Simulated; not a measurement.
# Li8Cl8, PBE: a self-consistent calculation at fixed positions

Program: an electronic-structure code (development build), plane waves with its own PAW datasets. The cell is strained, with displaced atoms. It was generated, and needn't be a real material.

## Input

Lengths are in Å, energies in eV and positions fractional. Keys for the starting density, mixing and convergence are left out.

```yaml
crystal:
  lattice:
    - [7.083216, 0.002164, 0.027147]
    - [0.001904, 6.371528, 0.024896]
    - [0.029528, 0.031476, 7.751436]
  atoms:
    - { symbol: Li, position: [0.408564, 0.324007, 0.633087] }
    - { symbol: Li, position: [0.405015, 0.180875, 0.140223] }
    - { symbol: Li, position: [0.929616, 0.174734, 0.375539] }
    - { symbol: Li, position: [0.085227, 0.667254, 0.127043] }
    - { symbol: Li, position: [0.597197, 0.83983, 0.888963] }
    - { symbol: Li, position: [0.081882, 0.814762, 0.62597] }
    - { symbol: Li, position: [0.889263, 0.326274, 0.871856] }
    - { symbol: Li, position: [0.599665, 0.667353, 0.37874] }
    - { symbol: Cl, position: [0.605218, 0.292734, 0.373027] }
    - { symbol: Cl, position: [0.576468, 0.218029, 0.881001] }
    - { symbol: Cl, position: [0.089559, 0.221176, 0.628467] }
    - { symbol: Cl, position: [0.911051, 0.716389, 0.85646] }
    - { symbol: Cl, position: [0.419778, 0.773066, 0.132806] }
    - { symbol: Cl, position: [0.904339, 0.798093, 0.371105] }
    - { symbol: Cl, position: [0.095981, 0.285802, 0.117752] }
    - { symbol: Cl, position: [0.420121, 0.696383, 0.649944] }
kpoints:
  mp_grid: { grid: [3, 3, 3], shift: [0.0, 0.0, 0.5] }
magnetization:
  spin_polarized: false
scf:
  occupations: { method: fermi_dirac }
  lower_state_search: "off"
hamiltonian:
  pseudopotentials: { kind: paw }
  xc: pbe
basis:
  ecutwfc: 420
```

## Result

- Free energy: -10302.7186 eV per cell, -643.9199 eV per atom (its zero depends on the PAW datasets)
- Energy extrapolated to zero smearing: -10302.7186 eV per cell
- Valence electrons: 80
- k-points at the start of the run: 14
- Spin: not polarised

Electrons near each atom are the smooth valence density's integral over a sphere (radii in Å: Li 1.40, Cl 1.28). The spheres may overlap, only waves up to 11 Å⁻¹ are summed, and the values aren't ionic charges.

| Atom | Electrons |
|---|---|
| Li 1 | 2.83 |
| Li 2 | 2.80 |
| Li 3 | 2.86 |
| Li 4 | 2.69 |
| Li 5 | 2.86 |
| Li 6 | 2.81 |
| Li 7 | 2.76 |
| Li 8 | 2.84 |
| Cl 9 | 6.26 |
| Cl 10 | 6.28 |
| Cl 11 | 6.27 |
| Cl 12 | 6.28 |
| Cl 13 | 6.26 |
| Cl 14 | 6.27 |
| Cl 15 | 6.27 |
| Cl 16 | 6.26 |

Long-wave Fourier components of the smooth valence density, as its integral over the cell times exp(-iG·r), in electrons:

| h k l | d, Å | Re | Im |
|---|---|---|---|
| 0 0 1 | 7.751 | 0.57 | 0.76 |
| 1 0 0 | 7.083 | -0.33 | 0.98 |
| 0 1 0 | 6.371 | -1.52 | -0.40 |
| 1 0 1 | 5.249 | -0.90 | -0.98 |
| 1 0 -1 | 5.209 | -1.91 | -1.13 |
| 0 1 1 | 4.941 | -0.28 | -0.91 |
| 0 1 -1 | 4.903 | 0.61 | 0.70 |
| 1 1 0 | 4.738 | 0.03 | 0.44 |
| 1 -1 0 | 4.736 | 2.40 | 0.67 |
| 1 1 1 | 4.063 | -10.3 | -0.15 |
| 1 -1 -1 | 4.043 | -10.2 | 0.41 |
| 1 -1 1 | 4.040 | -9.56 | 0.46 |
| 1 1 -1 | 4.023 | -8.94 | 0.45 |
| 0 0 2 | 3.876 | -3.06 | 0.15 |

This state isn't known to be the ground state.
